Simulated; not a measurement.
# SnRb2I6, r2SCAN with spin-orbit coupling: a self-consistent calculation at fixed positions

Program: an electronic-structure code (development build), plane waves with its own PAW datasets. The cell matches entry 1010052 of the Crystallography Open Database, at 1.044 times its volume per atom.

## Input

Lengths are in Å, energies in eV and positions fractional. Keys for the starting density, mixing and convergence are left out.

```yaml
crystal:
  lattice:
    - [0.0, 5.883207, 5.883207]
    - [5.883207, 0.0, 5.883207]
    - [5.883207, 5.883207, 0.0]
  atoms:
    - { symbol: Sn, position: [0.0, 0.0, 0.0] }
    - { symbol: Rb, position: [0.25, 0.25, 0.25] }
    - { symbol: Rb, position: [0.75, 0.75, 0.75] }
    - { symbol: I, position: [0.755, 0.245, 0.245] }
    - { symbol: I, position: [0.245, 0.755, 0.245] }
    - { symbol: I, position: [0.245, 0.755, 0.755] }
    - { symbol: I, position: [0.755, 0.245, 0.755] }
    - { symbol: I, position: [0.245, 0.245, 0.755] }
    - { symbol: I, position: [0.755, 0.755, 0.245] }
kpoints:
  mp_grid: { grid: [3, 3, 3], shift: [0.0, 0.0, 0.0] }
magnetization:
  noncollinear: true
  spin_orbit: true
scf:
  occupations: { method: methfessel_paxton, width: 0.1264 }
hamiltonian:
  pseudopotentials: { kind: paw_fr }
  xc: r2scan
basis:
  ecutwfc: 500
```

## Result

- Free energy: -57681.5789 eV per cell, -6409.0643 eV per atom (its zero depends on the PAW datasets)
- Energy extrapolated to zero smearing: -57681.5794 eV per cell
- Valence electrons: 134
- k-points at the start of the run: 4
- Spin: spinor wavefunctions, with every site's spin moment under 0.01 μB

Electrons near each atom are the smooth valence density's integral over a sphere (radii in Å: Sn 1.40, Rb 1.40, I 1.40). The spheres may overlap, only waves up to 11 Å⁻¹ are summed, and the values aren't ionic charges.

| Atom | Electrons |
|---|---|
| Sn 1 | 12.04 |
| Rb 2 | 7.43 |
| Rb 3 | 7.43 |
| I 4 | 15.10 |
| I 5 | 15.10 |
| I 6 | 15.10 |
| I 7 | 15.10 |
| I 8 | 15.10 |
| I 9 | 15.10 |

Long-wave Fourier components of the smooth valence density, as its integral over the cell times exp(-iG·r), in electrons:

| h k l | d, Å | Re | Im |
|---|---|---|---|
| 0 0 1 | 6.793 | 15.0 | 0.00 |
| 0 1 0 | 6.793 | 15.0 | 0.00 |
| 1 0 0 | 6.793 | 15.0 | 0.00 |
| 1 1 1 | 6.793 | 15.0 | 0.00 |
| 0 1 1 | 5.883 | 27.0 | 0.00 |
| 1 0 1 | 5.883 | 27.0 | 0.00 |
| 1 1 0 | 5.883 | 27.0 | 0.00 |
| 1 2 1 | 4.160 | -4.05 | 0.00 |
| 2 1 1 | 4.160 | -4.05 | 0.00 |
| 0 1 -1 | 4.160 | -4.05 | 0.00 |
| 1 0 -1 | 4.160 | -4.05 | 0.00 |
| 1 1 2 | 4.160 | -4.05 | 0.00 |
| 1 -1 0 | 4.160 | -4.05 | 0.00 |
| 1 2 2 | 3.548 | 8.42 | 0.00 |

This state isn't known to be the ground state.
